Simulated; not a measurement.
# Fe2Sb2S2, HSE06: a self-consistent calculation at fixed positions

Program: an electronic-structure code (development build), plane waves with its own PAW datasets. The cell is a known structure type with other elements put in, at an estimated volume. It was generated, and needn't be a real material.

## Input

Lengths are in Å, energies in eV and positions fractional. Keys for the starting density, mixing and convergence are left out.

```yaml
crystal:
  lattice:
    - [4.83253355, 0.0, 0.0]
    - [0.0, 5.80340321, 0.0]
    - [0.0, 0.0, 3.5780382]
  atoms:
    - { symbol: Fe, position: [0.2806, 0.0, 0.0], spin: 4.0 }
    - { symbol: Fe, position: [0.7194, 0.5, 0.5], spin: -4.0 }
    - { symbol: Sb, position: [0.0412, 0.374, 0.0] }
    - { symbol: Sb, position: [0.9588, 0.874, 0.5] }
    - { symbol: S, position: [0.454, 0.6337, 0.0] }
    - { symbol: S, position: [0.546, 0.1337, 0.5] }
kpoints:
  mp_grid: { grid: [4, 3, 5], shift: [0, 0, 0] }
magnetization:
  spin_polarized: true
scf:
  occupations: { method: fermi_dirac }
hamiltonian:
  pseudopotentials: { kind: paw }
  xc: hse06
basis:
  ecutwfc: 420
```

## Result

- Free energy: -23741.1876 eV per cell, -3956.8646 eV per atom (its zero depends on the PAW datasets)
- Energy extrapolated to zero smearing: -23741.1829 eV per cell
- Valence electrons: 74
- k-points at the start of the run: 21
- Spin: collinear
- Total spin moment of the cell: about 0.0 μB

Electrons near each atom are the smooth valence density's integral over a sphere (radii in Å: Fe 1.40, Sb 1.40, S 1.32). The spheres may overlap, only waves up to 11 Å⁻¹ are summed, and the values aren't ionic charges. The spin moments are the program's own, from other spheres that don't overlap.

| Atom | Electrons | Spin moment, μB |
|---|---|---|
| Fe 1 | 16.23 | 1.59 |
| Fe 2 | 16.23 | -1.59 |
| Sb 3 | 13.31 | 0.04 |
| Sb 4 | 13.31 | -0.04 |
| S 5 | 5.55 | -0.02 |
| S 6 | 5.55 | 0.02 |

Long-wave Fourier components of the smooth valence density, as the integral over the cell of the density times exp(-iG·r), in electrons:

| h k l | d, Å | Re | Im |
|---|---|---|---|
| 1 0 0 | 4.832 | 9.33 | 0.00 |
| 1 1 0 | 3.714 | -2.32 | -20.0 |
| 1 -1 0 | 3.714 | 2.32 | -20.0 |
| 0 1 1 | 3.046 | 7.06 | -8.80 |
| 0 1 -1 | 3.046 | 7.06 | -8.80 |
| 0 2 0 | 2.902 | 21.7 | 12.4 |
| 1 0 1 | 2.876 | 0.00 | -27.9 |
| 1 0 -1 | 2.876 | 0.00 | -27.9 |
| 1 1 1 | 2.577 | -11.9 | -13.4 |
| 1 1 -1 | 2.577 | -11.9 | -13.4 |
| 1 -1 1 | 2.577 | -11.9 | 13.4 |
| 1 -1 -1 | 2.577 | -11.9 | 13.4 |
| 1 2 0 | 2.488 | -3.59 | 17.7 |
| 1 -2 0 | 2.488 | -3.59 | -17.7 |

This state isn't known to be the ground state. A hybrid can settle in a wrong state on a partly filled d or f shell, so these values are doubtful.
